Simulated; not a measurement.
# Tl4Se4, PBE: a self-consistent calculation at fixed positions

Program: an electronic-structure code (development build), plane waves with its own PAW datasets. The cell matches entry 1523293 of the Crystallography Open Database, at 1.011 times its volume per atom.

## Input

Lengths are in Å, energies in eV and positions fractional. Keys for the starting density, mixing and convergence are left out.

```yaml
crystal:
  lattice:
    - [-4.024615, 4.024615, 3.498203]
    - [4.024615, -4.024615, 3.498203]
    - [4.024615, 4.024615, -3.498203]
  atoms:
    - { symbol: Tl, position: [0.25, 0.25, 0.0] }
    - { symbol: Tl, position: [0.75, 0.75, 0.0] }
    - { symbol: Tl, position: [0.75, 0.25, 0.5] }
    - { symbol: Tl, position: [0.25, 0.75, 0.5] }
    - { symbol: Se, position: [0.6784, 0.1784, 0.8568] }
    - { symbol: Se, position: [0.1784, 0.3216, 0.5] }
    - { symbol: Se, position: [0.3216, 0.8216, 0.1432] }
    - { symbol: Se, position: [0.8216, 0.6784, 0.5] }
kpoints:
  mp_grid: { grid: [4, 4, 3], shift: [0.0, 0.0, 0.5] }
magnetization:
  spin_polarized: false
scf:
  occupations: { method: fermi_dirac }
  lower_state_search: "off"
hamiltonian:
  pseudopotentials: { kind: paw }
  xc: pbe
basis:
  ecutwfc: 420
```

## Result

- Free energy: -67654.9907 eV per cell, -8456.8738 eV per atom (its zero depends on the PAW datasets)
- Energy extrapolated to zero smearing: -67654.9852 eV per cell
- Valence electrons: 116
- k-points at the start of the run: 17
- Spin: not polarised

Electrons near each atom are the smooth valence density's integral over a sphere (radii in Å: Tl 1.40, Se 1.40). The spheres may overlap, only waves up to 11 Å⁻¹ are summed, and the values aren't ionic charges.

| Atom | Electrons |
|---|---|
| Tl 1 | 11.14 |
| Tl 2 | 11.14 |
| Tl 3 | 11.31 |
| Tl 4 | 11.31 |
| Se 5 | 14.93 |
| Se 6 | 14.93 |
| Se 7 | 14.93 |
| Se 8 | 14.93 |

Long-wave Fourier components of the smooth valence density, as its integral over the cell times exp(-iG·r), in electrons:

| h k l | d, Å | Re | Im |
|---|---|---|---|
| 0 0 1 | 5.692 | -10.7 | 0.00 |
| 1 -1 0 | 5.692 | -10.7 | 0.00 |
| 1 -1 1 | 4.025 | 3.82 | 0.00 |
| 1 -1 -1 | 4.025 | 3.82 | 0.00 |
| 1 1 -1 | 3.498 | 16.0 | 0.00 |
| 0 1 1 | 3.201 | 32.0 | 0.00 |
| 0 1 -2 | 3.201 | -32.0 | 0.00 |
| 1 0 1 | 3.201 | -32.0 | 0.00 |
| 1 0 -2 | 3.201 | 32.0 | 0.00 |
| 1 -2 0 | 3.201 | -32.0 | 0.00 |
| 1 -2 1 | 3.201 | 32.0 | 0.00 |
| 2 -1 0 | 3.201 | 32.0 | 0.00 |
| 2 -1 -1 | 3.201 | -32.0 | 0.00 |
| 0 2 -1 | 2.980 | -8.25 | 0.00 |

This state isn't known to be the ground state.
